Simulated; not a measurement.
# Ir2Y2, PBE: a self-consistent calculation at fixed positions

Program: an electronic-structure code (development build), plane waves with its own PAW datasets. The cell is strained, with displaced atoms. It was generated, and needn't be a real material.

## Input

Lengths are in Å, energies in eV and positions fractional. Keys for the starting density, mixing and convergence are left out.

```yaml
crystal:
  lattice:
    - [3.482096, -0.091812, -3.480893]
    - [-0.086035, 3.323947, 0.005776]
    - [3.449625, -0.080259, 3.448423]
  atoms:
    - { symbol: Ir, position: [0.98708, 0.978804, 0.010706] }
    - { symbol: Ir, position: [0.49428, 0.996337, 0.48619] }
    - { symbol: "Y", position: [0.987116, 0.495002, 0.497052] }
    - { symbol: "Y", position: [0.518698, 0.520125, 0.991464] }
kpoints:
  mp_grid: { grid: [4, 5, 4], shift: [0.5, 0.5, 0.0] }
magnetization:
  spin_polarized: true
  magnetic_field: -6.48
scf:
  occupations: { method: fermi_dirac }
hamiltonian:
  pseudopotentials: { kind: paw }
  xc: pbe
basis:
  ecutwfc: 420
```

## Result

- Free energy: -31570.8383 eV per cell, -7892.7096 eV per atom (its zero depends on the PAW datasets)
- Energy extrapolated to zero smearing: -31570.8001 eV per cell
- Valence electrons: 56
- k-points at the start of the run: 40
- Spin: collinear, with every site's spin moment under 0.01 μB

Electrons near each atom are the smooth valence density's integral over a sphere (radii in Å: Ir 1.40, Y 1.40). The spheres may overlap, only waves up to 11 Å⁻¹ are summed, and the values aren't ionic charges.

| Atom | Electrons |
|---|---|
| Ir 1 | 15.94 |
| Ir 2 | 15.92 |
| Y 3 | 9.07 |
| Y 4 | 9.10 |

Long-wave Fourier components of the smooth valence density, as its integral over the cell times exp(-iG·r), in electrons:

| h k l | d, Å | Re | Im |
|---|---|---|---|
| 1 0 0 | 4.921 | -0.01 | 2.24 |
| 0 0 1 | 4.876 | 0.01 | -1.85 |
| 1 0 -1 | 3.465 | 10.4 | 1.79 |
| 1 0 1 | 3.462 | 10.4 | 1.34 |
| 0 1 0 | 3.321 | 10.1 | 2.30 |
| 1 -1 0 | 2.803 | 0.00 | -0.79 |
| 0 1 -1 | 2.788 | -0.10 | 3.36 |
| 1 1 0 | 2.705 | -0.30 | -0.24 |
| 0 1 1 | 2.703 | 0.04 | 0.21 |
| 2 0 0 | 2.460 | 23.5 | 1.56 |
| 1 -1 1 | 2.460 | 23.8 | 0.37 |
| 0 0 2 | 2.438 | 23.3 | 0.87 |
| 1 -1 -1 | 2.401 | 23.1 | -0.50 |
| 1 1 -1 | 2.394 | 22.5 | 1.15 |

This state isn't known to be the ground state.
